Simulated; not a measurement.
# Eu2Sc2Te3Bi, PBE: a self-consistent calculation at fixed positions

Program: an electronic-structure code (development build), plane waves with its own PAW datasets. The cell is a crystal's, with a point defect. It was generated, and needn't be a real material.

## Input

Lengths are in Å, energies in eV and positions fractional. Keys for the starting density, mixing and convergence are left out.

```yaml
crystal:
  lattice:
    - [6.863378, 3.955679, -0.225622]
    - [-2.22402, 3.845222, 0.089896]
    - [-2.536599, 1.285965, 8.007272]
  atoms:
    - { symbol: Eu, position: [0.019622, 0.016013, 0.000681] }
    - { symbol: Eu, position: [0.497929, 0.501469, 0.99508] }
    - { symbol: Sc, position: [0.235208, 0.275216, 0.484169] }
    - { symbol: Sc, position: [0.74456, 0.741589, 0.498989] }
    - { symbol: Te, position: [0.115678, 0.689487, 0.711533] }
    - { symbol: Te, position: [0.615181, 0.126803, 0.715137] }
    - { symbol: Te, position: [0.345271, 0.886139, 0.25652] }
    - { symbol: Bi, position: [0.881385, 0.350941, 0.277863] }
kpoints:
  mp_grid: { grid: [3, 4, 3], shift: [0.0, 0.5, 0.5] }
magnetization:
  spin_polarized: false
scf:
  occupations: { method: fermi_dirac }
  lower_state_search: "off"
hamiltonian:
  pseudopotentials: { kind: paw }
  xc: pbe
basis:
  ecutwfc: 420
```

## Result

- Free energy: -55136.1361 eV per cell, -6892.0170 eV per atom (its zero depends on the PAW datasets)
- Energy extrapolated to zero smearing: -55135.1734 eV per cell
- Valence electrons: 119
- k-points at the start of the run: 18
- Spin: not polarised

Electrons near each atom are the smooth valence density's integral over a sphere (radii in Å: Eu 1.40, Sc 1.40, Te 1.40, Bi 1.40). The spheres may overlap, only waves up to 11 Å⁻¹ are summed, and the values aren't ionic charges.

| Atom | Electrons |
|---|---|
| Eu 1 | 14.72 |
| Eu 2 | 14.68 |
| Sc 3 | 9.32 |
| Sc 4 | 9.26 |
| Te 5 | 14.15 |
| Te 6 | 14.13 |
| Te 7 | 14.19 |
| Bi 8 | 12.97 |

Long-wave Fourier components of the smooth valence density, as its integral over the cell times exp(-iG·r), in electrons:

| h k l | d, Å | Re | Im |
|---|---|---|---|
| 0 0 1 | 7.910 | 1.16 | -0.15 |
| 1 0 0 | 7.732 | 2.18 | -4.96 |
| 1 0 -1 | 6.257 | 1.64 | -0.76 |
| 1 0 1 | 5.008 | -5.66 | -4.51 |
| 0 1 1 | 4.320 | -2.26 | -0.07 |
| 0 1 0 | 4.230 | 4.94 | 0.78 |
| 0 0 2 | 3.955 | -3.25 | -3.62 |
| 1 0 -2 | 3.883 | 0.56 | 0.43 |
| 2 0 0 | 3.866 | 7.37 | -6.50 |
| 1 -1 -1 | 3.860 | 10.7 | 0.19 |
| 2 0 -1 | 3.819 | -5.15 | -4.77 |
| 1 1 0 | 3.817 | 13.6 | -1.87 |
| 1 1 1 | 3.688 | -5.50 | -3.26 |
| 1 -1 0 | 3.613 | -4.04 | -5.02 |

This state isn't known to be the ground state.
